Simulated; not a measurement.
# K2ScF6Na, r2SCAN: a self-consistent calculation at fixed positions

Program: an electronic-structure code (development build), plane waves with its own PAW datasets. The cell is a slab in vacuum. It was generated, and needn't be a real material.

## Input

Lengths are in Å, energies in eV and positions fractional. Keys for the starting density, mixing and convergence are left out.

```yaml
crystal:
  lattice:
    - [6.078474, 0.0, 0.0]
    - [-3.027748, -5.182377, 0.0]
    - [0.0, 0.0, 16.730124]
  atoms:
    - { symbol: K, position: [0.383983, 0.636687, 0.109363] }
    - { symbol: K, position: [0.052514, 0.017277, 0.249135] }
    - { symbol: Sc, position: [0.031022, 0.968542, 0.036749] }
    - { symbol: F, position: [0.366544, 0.136748, 0.106181] }
    - { symbol: F, position: [0.883374, 0.129544, 0.09671] }
    - { symbol: F, position: [0.058493, 0.524025, 0.256529] }
    - { symbol: F, position: [0.52841, 0.516361, 0.251857] }
    - { symbol: F, position: [0.555601, 0.999025, 0.25384] }
    - { symbol: F, position: [0.889888, 0.674827, 0.099492] }
    - { symbol: Na, position: [0.706951, 0.34172, 0.175632] }
kpoints:
  mp_grid: { grid: [4, 4, 1], shift: [0.0, 0.0, 0.0] }
magnetization:
  spin_polarized: false
scf:
  occupations: { method: fermi_dirac, width: 0.0117 }
  lower_state_search: "off"
hamiltonian:
  pseudopotentials: { kind: paw }
  xc: r2scan
basis:
  ecutwfc: 500
```

## Result

- Free energy: -11579.4263 eV per cell, -1157.9426 eV per atom (its zero depends on the PAW datasets)
- Energy extrapolated to zero smearing: -11579.4200 eV per cell
- Valence electrons: 80
- k-points at the start of the run: 10
- Spin: not polarised

Electrons near each atom are the smooth valence density's integral over a sphere (radii in Å: K 1.40, Sc 1.40, F 0.96, Na 1.40). The spheres may overlap, only waves up to 11 Å⁻¹ are summed, and the values aren't ionic charges.

| Atom | Electrons |
|---|---|
| K 1 | 7.80 |
| K 2 | 7.78 |
| Sc 3 | 9.98 |
| F 4 | 6.70 |
| F 5 | 6.72 |
| F 6 | 6.58 |
| F 7 | 6.60 |
| F 8 | 6.58 |
| F 9 | 6.75 |
| Na 10 | 8.56 |

Long-wave Fourier components of the smooth valence density, as its integral over the cell times exp(-iG·r), in electrons:

| h k l | d, Å | Re | Im |
|---|---|---|---|
| 0 0 1 | 16.730 | 37.1 | -58.2 |
| 0 0 2 | 8.365 | -17.8 | -37.6 |
| 0 0 3 | 5.577 | -9.65 | -1.98 |
| 1 0 0 | 5.248 | 6.48 | 3.76 |
| 1 -1 0 | 5.238 | 5.63 | -6.78 |
| 0 1 0 | 5.182 | 5.63 | -2.57 |
| 1 0 1 | 5.008 | 11.8 | 1.77 |
| 1 0 -1 | 5.008 | 3.58 | 1.09 |
| 1 -1 1 | 4.999 | 3.58 | -4.64 |
| 1 -1 -1 | 4.999 | 11.3 | -6.29 |
| 0 1 1 | 4.950 | 3.92 | 0.50 |
| 0 1 -1 | 4.950 | 11.0 | -1.49 |
| 1 0 2 | 4.446 | 13.7 | -5.80 |
| 1 0 -2 | 4.446 | 5.49 | -1.71 |

This state isn't known to be the ground state.
